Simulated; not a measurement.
# Fe2S8In4, BLYP: a self-consistent calculation at fixed positions

Program: an electronic-structure code (development build), plane waves with its own PAW datasets. The cell is a crystal's, with a point defect. It was generated, and needn't be a real material.

## Input

Lengths are in Å, energies in eV and positions fractional. Keys for the starting density, mixing and convergence are left out.

```yaml
crystal:
  lattice:
    - [-0.000495, 5.23939, 5.242062]
    - [5.251188, -0.002361, 5.243928]
    - [5.248002, 5.238069, 0.000826]
  atoms:
    - { symbol: Fe, position: [0.016994, 0.0215, 0.967833] }
    - { symbol: S, position: [0.230296, 0.237223, 0.274157] }
    - { symbol: In, position: [0.608261, 0.664989, 0.635914] }
    - { symbol: In, position: [0.168969, 0.61536, 0.608538] }
    - { symbol: In, position: [0.593103, 0.647416, 0.08726] }
    - { symbol: In, position: [0.636288, 0.133694, 0.63588] }
    - { symbol: S, position: [0.375999, 0.347627, 0.392829] }
    - { symbol: S, position: [0.374967, 0.901907, 0.890622] }
    - { symbol: S, position: [0.408912, 0.372731, 0.840956] }
    - { symbol: S, position: [0.83813, 0.381625, 0.89385] }
    - { symbol: S, position: [0.826771, 0.377924, 0.439446] }
    - { symbol: S, position: [0.832072, 0.90373, 0.886985] }
    - { symbol: S, position: [0.37358, 0.861735, 0.361919] }
    - { symbol: Fe, position: [0.887578, 0.878783, 0.388924] }
kpoints:
  mp_grid: { grid: [3, 3, 3], shift: [0.0, 0.5, 0.0] }
magnetization:
  spin_polarized: false
scf:
  occupations: { method: fermi_dirac }
  lower_state_search: "off"
hamiltonian:
  pseudopotentials: { kind: paw }
  xc: blyp
basis:
  ecutwfc: 420
```

## Result

- Free energy: -38678.4837 eV per cell, -2762.7488 eV per atom (its zero depends on the PAW datasets)
- Energy extrapolated to zero smearing: -38678.2112 eV per cell
- Valence electrons: 132
- k-points at the start of the run: 14
- Spin: not polarised

Electrons near each atom are the smooth valence density's integral over a sphere (radii in Å: Fe 1.40, S 1.32, In 1.40). The spheres may overlap, only waves up to 11 Å⁻¹ are summed, and the values aren't ionic charges.

| Atom | Electrons |
|---|---|
| Fe 1 | 15.69 |
| S 2 | 5.17 |
| In 3 | 11.59 |
| In 4 | 11.62 |
| In 5 | 11.74 |
| In 6 | 11.93 |
| S 7 | 5.34 |
| S 8 | 5.67 |
| S 9 | 5.45 |
| S 10 | 5.44 |
| S 11 | 5.39 |
| S 12 | 5.42 |
| S 13 | 5.44 |
| Fe 14 | 15.36 |

Long-wave Fourier components of the smooth valence density, as its integral over the cell times exp(-iG·r), in electrons:

| h k l | d, Å | Re | Im |
|---|---|---|---|
| 0 1 0 | 6.058 | 10.0 | 15.8 |
| 1 0 0 | 6.055 | -0.62 | 14.7 |
| 1 1 1 | 6.055 | 4.48 | -21.9 |
| 0 0 1 | 6.053 | -8.84 | 11.5 |
| 0 1 1 | 5.250 | 11.8 | -8.19 |
| 1 1 0 | 5.243 | 14.9 | 5.25 |
| 1 0 1 | 5.240 | 1.34 | -9.08 |
| 1 2 1 | 3.711 | 25.7 | -0.47 |
| 1 -1 0 | 3.710 | 24.4 | 6.64 |
| 1 0 -1 | 3.709 | 7.26 | 3.30 |
| 1 1 2 | 3.707 | 7.60 | -1.83 |
| 0 1 -1 | 3.707 | 6.07 | -1.06 |
| 2 1 1 | 3.706 | 23.8 | 1.71 |
| 0 2 1 | 3.166 | 31.3 | 3.82 |

This state isn't known to be the ground state.
